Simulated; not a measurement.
# Ce4Hg2, PBE: a self-consistent calculation at fixed positions

Program: an electronic-structure code (development build), plane waves with its own PAW datasets. The cell is a known structure type with other elements put in, then strained and with its atoms displaced. It was generated, and needn't be a real material.

## Input

Lengths are in Å, energies in eV and positions fractional. Keys for the starting density, mixing and convergence are left out.

```yaml
crystal:
  lattice:
    - [-0.013144, -0.037793, 6.143498]
    - [4.123176, -4.082955, 3.088357]
    - [4.139667, 4.086303, -3.106069]
  atoms:
    - { symbol: Ce, position: [0.65864, 0.52914, 0.83134] }
    - { symbol: Ce, position: [0.189306, 0.155135, 0.508988] }
    - { symbol: Ce, position: [0.32791, 0.514721, 0.165799] }
    - { symbol: Ce, position: [0.824725, 0.832308, 0.501972] }
    - { symbol: Hg, position: [0.24388, 0.002584, 0.00197] }
    - { symbol: Hg, position: [0.730779, 0.024237, 0.993344] }
kpoints:
  mp_grid: { grid: [4, 3, 3], shift: [0.0, 0.0, 0.5] }
magnetization:
  spin_polarized: false
scf:
  occupations: { method: fermi_dirac }
  lower_state_search: "off"
hamiltonian:
  pseudopotentials: { kind: paw }
  xc: pbe
basis:
  ecutwfc: 420
```

## Result

- Free energy: -53929.3630 eV per cell, -8988.2272 eV per atom (its zero depends on the PAW datasets)
- Energy extrapolated to zero smearing: -53928.7758 eV per cell
- Valence electrons: 88
- k-points at the start of the run: 19
- Spin: not polarised

Electrons near each atom are the smooth valence density's integral over a sphere (radii in Å: Ce 1.40, Hg 1.40). The spheres may overlap, only waves up to 11 Å⁻¹ are summed, and the values aren't ionic charges.

| Atom | Electrons |
|---|---|
| Ce 1 | 9.26 |
| Ce 2 | 9.26 |
| Ce 3 | 9.26 |
| Ce 4 | 9.26 |
| Hg 5 | 18.63 |
| Hg 6 | 18.63 |

Long-wave Fourier components of the smooth valence density, as its integral over the cell times exp(-iG·r), in electrons:

| h k l | d, Å | Re | Im |
|---|---|---|---|
| 0 0 1 | 5.798 | 25.9 | 1.23 |
| 0 1 0 | 5.793 | 26.4 | -0.07 |
| 1 0 -1 | 4.940 | 0.58 | 0.31 |
| 1 1 -1 | 4.931 | 1.89 | 1.15 |
| 1 1 0 | 4.920 | -0.58 | -0.70 |
| 1 0 0 | 4.872 | -2.90 | -0.75 |
| 0 1 1 | 4.131 | 16.3 | -1.25 |
| 0 1 -1 | 4.066 | 16.7 | -2.67 |
| 1 0 -2 | 3.173 | 14.7 | 0.37 |
| 1 2 0 | 3.161 | -11.5 | 0.41 |
| 1 -1 -1 | 3.156 | -16.3 | -0.62 |
| 1 1 -2 | 3.155 | -12.7 | 0.71 |
| 1 2 -1 | 3.149 | 18.4 | -1.01 |
| 1 1 1 | 3.147 | 15.3 | -1.06 |

This state isn't known to be the ground state.
